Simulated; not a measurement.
# Si4Ni2Y2, PBE: a self-consistent calculation at fixed positions

Program: an electronic-structure code (development build), plane waves with its own PAW datasets. The cell is a known structure type with other elements put in, at an estimated volume. It was generated, and needn't be a real material.

## Input

Lengths are in Å, energies in eV and positions fractional. Keys for the starting density, mixing and convergence are left out.

```yaml
crystal:
  lattice:
    - [4.05148, 0.0, 0.0]
    - [2.02574, -4.928271, 0.0]
    - [0.0, 0.0, -6.492568]
  atoms:
    - { symbol: Si, position: [0.356, 0.288, 0.944] }
    - { symbol: Si, position: [0.644, 0.712, 0.444] }
    - { symbol: Si, position: [0.644, 0.712, 0.056] }
    - { symbol: Si, position: [0.356, 0.288, 0.556] }
    - { symbol: Ni, position: [0.791, 0.418, 0.75] }
    - { symbol: Ni, position: [0.209, 0.582, 0.25] }
    - { symbol: "Y", position: [0.072, 0.856, 0.75] }
    - { symbol: "Y", position: [0.928, 0.144, 0.25] }
kpoints:
  mp_grid: { grid: [5, 4, 3], shift: [0.0, 0.5, 0.0] }
magnetization:
  spin_polarized: false
scf:
  occupations: { method: fermi_dirac, width: 0.013 }
  lower_state_search: "off"
hamiltonian:
  pseudopotentials: { kind: paw }
  xc: pbe
basis:
  ecutwfc: 420
```

## Result

- Free energy: -21925.0343 eV per cell, -2740.6293 eV per atom (its zero depends on the PAW datasets)
- Energy extrapolated to zero smearing: -21925.0320 eV per cell
- Valence electrons: 74
- k-points at the start of the run: 20
- Spin: not polarised

Electrons near each atom are the smooth valence density's integral over a sphere (radii in Å: Si 1.40, Ni 1.38, Y 1.40). The spheres may overlap, only waves up to 11 Å⁻¹ are summed, and the values aren't ionic charges.

| Atom | Electrons |
|---|---|
| Si 1 | 3.44 |
| Si 2 | 3.44 |
| Si 3 | 3.44 |
| Si 4 | 3.44 |
| Ni 5 | 17.98 |
| Ni 6 | 17.98 |
| Y 7 | 9.03 |
| Y 8 | 9.03 |

Long-wave Fourier components of the smooth valence density, as its integral over the cell times exp(-iG·r), in electrons:

| h k l | d, Å | Re | Im |
|---|---|---|---|
| 0 1 0 | 4.928 | -20.4 | 0.00 |
| 0 1 1 | 3.925 | 6.66 | 0.00 |
| 0 1 -1 | 3.925 | -6.66 | 0.00 |
| 1 0 0 | 3.747 | 15.1 | 0.00 |
| 1 1 0 | 3.747 | 15.1 | 0.00 |
| 0 0 2 | 3.246 | -35.7 | 0.00 |
| 1 0 1 | 3.245 | -21.0 | 0.00 |
| 1 0 -1 | 3.245 | 21.0 | 0.00 |
| 1 1 1 | 3.245 | 21.0 | 0.00 |
| 1 1 -1 | 3.245 | -21.0 | 0.00 |
| 0 1 2 | 2.711 | 16.3 | 0.00 |
| 0 1 -2 | 2.711 | 16.3 | 0.00 |
| 1 2 0 | 2.552 | -13.5 | 0.00 |
| 1 -1 0 | 2.552 | -13.5 | 0.00 |

This state isn't known to be the ground state.
